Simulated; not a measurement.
# Sn2Pr2, r2SCAN: a self-consistent calculation at fixed positions

Program: an electronic-structure code (development build), plane waves with its own PAW datasets. The cell is a known structure type with other elements put in, then strained and with its atoms displaced. It was generated, and needn't be a real material.

## Input

Lengths are in Å, energies in eV and positions fractional. Keys for the starting density, mixing and convergence are left out.

```yaml
crystal:
  lattice:
    - [4.726976, 0.005632, 0.019894]
    - [2.356502, -5.834157, 0.012712]
    - [-0.018071, 0.002025, -4.303939]
  atoms:
    - { symbol: Sn, position: [0.025813, 0.871571, 0.698245] }
    - { symbol: Sn, position: [0.884491, 0.13749, 0.256979] }
    - { symbol: Pr, position: [0.361156, 0.302908, 0.716172] }
    - { symbol: Pr, position: [0.658294, 0.703248, 0.24744] }
kpoints:
  mp_grid: { grid: [4, 3, 4], shift: [0.5, 0.5, 0.0] }
magnetization:
  spin_polarized: false
scf:
  occupations: { method: fermi_dirac }
  lower_state_search: standard
hamiltonian:
  pseudopotentials: { kind: paw }
  xc: r2scan
basis:
  ecutwfc: 500
```

## Result

- Free energy: -25973.7041 eV per cell, -6493.4260 eV per atom (its zero depends on the PAW datasets)
- Energy extrapolated to zero smearing: -25973.3524 eV per cell
- Valence electrons: 54
- k-points at the start of the run: 24
- Spin: not polarised

Electrons near each atom are the smooth valence density's integral over a sphere (radii in Å: Sn 1.40, Pr 1.40). The spheres may overlap, only waves up to 11 Å⁻¹ are summed, and the values aren't ionic charges.

| Atom | Electrons |
|---|---|
| Sn 1 | 12.57 |
| Sn 2 | 12.57 |
| Pr 3 | 10.38 |
| Pr 4 | 10.38 |

Long-wave Fourier components of the smooth valence density, as its integral over the cell times exp(-iG·r), in electrons:

| h k l | d, Å | Re | Im |
|---|---|---|---|
| 0 1 0 | 5.837 | 9.74 | -0.33 |
| 1 0 0 | 4.385 | 8.42 | 5.98 |
| 1 1 0 | 4.378 | 9.24 | 5.72 |
| 0 0 1 | 4.304 | -5.47 | -0.72 |
| 0 1 -1 | 3.466 | -1.03 | -0.27 |
| 0 1 1 | 3.462 | -2.68 | -0.52 |
| 1 0 -1 | 3.083 | -18.1 | 0.07 |
| 1 1 -1 | 3.082 | 13.2 | -1.54 |
| 1 0 1 | 3.060 | 13.6 | 2.26 |
| 1 1 1 | 3.057 | -16.9 | -3.80 |
| 1 -1 0 | 3.008 | 14.9 | 0.96 |
| 1 2 0 | 3.001 | 15.8 | 0.16 |
| 0 2 0 | 2.918 | -10.4 | 0.44 |
| 1 -1 -1 | 2.471 | -16.5 | -1.68 |

This state isn't known to be the ground state.
